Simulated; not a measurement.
# SnY, PBE: a self-consistent calculation at fixed positions

Program: an electronic-structure code (development build), plane waves with its own PAW datasets. The cell is a known structure type with other elements put in, at an estimated volume. It was generated, and needn't be a real material.

## Input

Lengths are in Å, energies in eV and positions fractional. Keys for the starting density, mixing and convergence are left out.

```yaml
crystal:
  lattice:
    - [3.781603, 0.0, 0.0]
    - [0.0, 3.781603, 0.0]
    - [0.0, 0.0, 3.781603]
  atoms:
    - { symbol: Sn, position: [0.0, 0.0, 0.0] }
    - { symbol: "Y", position: [0.5, 0.5, 0.5] }
kpoints:
  mp_grid: { grid: [5, 5, 5], shift: [0.5, 0.5, 0.5] }
magnetization:
  spin_polarized: false
scf:
  occupations: { method: gaussian, width: 0.0479 }
  lower_state_search: "off"
hamiltonian:
  pseudopotentials: { kind: paw }
  xc: pbe
basis:
  ecutwfc: 420
```

## Result

- Free energy: -9873.9845 eV per cell, -4936.9922 eV per atom (its zero depends on the PAW datasets)
- Energy extrapolated to zero smearing: -9873.9812 eV per cell
- Valence electrons: 25
- k-points at the start of the run: 10
- Spin: not polarised

Electrons near each atom are the smooth valence density's integral over a sphere (radii in Å: Sn 1.40, Y 1.40). The spheres may overlap, only waves up to 11 Å⁻¹ are summed, and the values aren't ionic charges.

| Atom | Electrons |
|---|---|
| Sn 1 | 12.32 |
| Y 2 | 8.84 |

Long-wave Fourier components of the smooth valence density, as its integral over the cell times exp(-iG·r), in electrons:

| h k l | d, Å | Re | Im |
|---|---|---|---|
| 0 0 1 | 3.782 | 3.19 | 0.00 |
| 0 1 0 | 3.782 | 3.19 | 0.00 |
| 1 0 0 | 3.782 | 3.19 | 0.00 |
| 0 1 1 | 2.674 | 11.8 | 0.00 |
| 0 1 -1 | 2.674 | 11.8 | 0.00 |
| 1 0 1 | 2.674 | 11.8 | 0.00 |
| 1 0 -1 | 2.674 | 11.8 | 0.00 |
| 1 1 0 | 2.674 | 11.8 | 0.00 |
| 1 -1 0 | 2.674 | 11.8 | 0.00 |
| 1 1 1 | 2.183 | 2.37 | 0.00 |
| 1 1 -1 | 2.183 | 2.37 | 0.00 |
| 1 -1 1 | 2.183 | 2.37 | 0.00 |
| 1 -1 -1 | 2.183 | 2.37 | 0.00 |
| 0 0 2 | 1.891 | 7.33 | 0.00 |

This state isn't known to be the ground state.
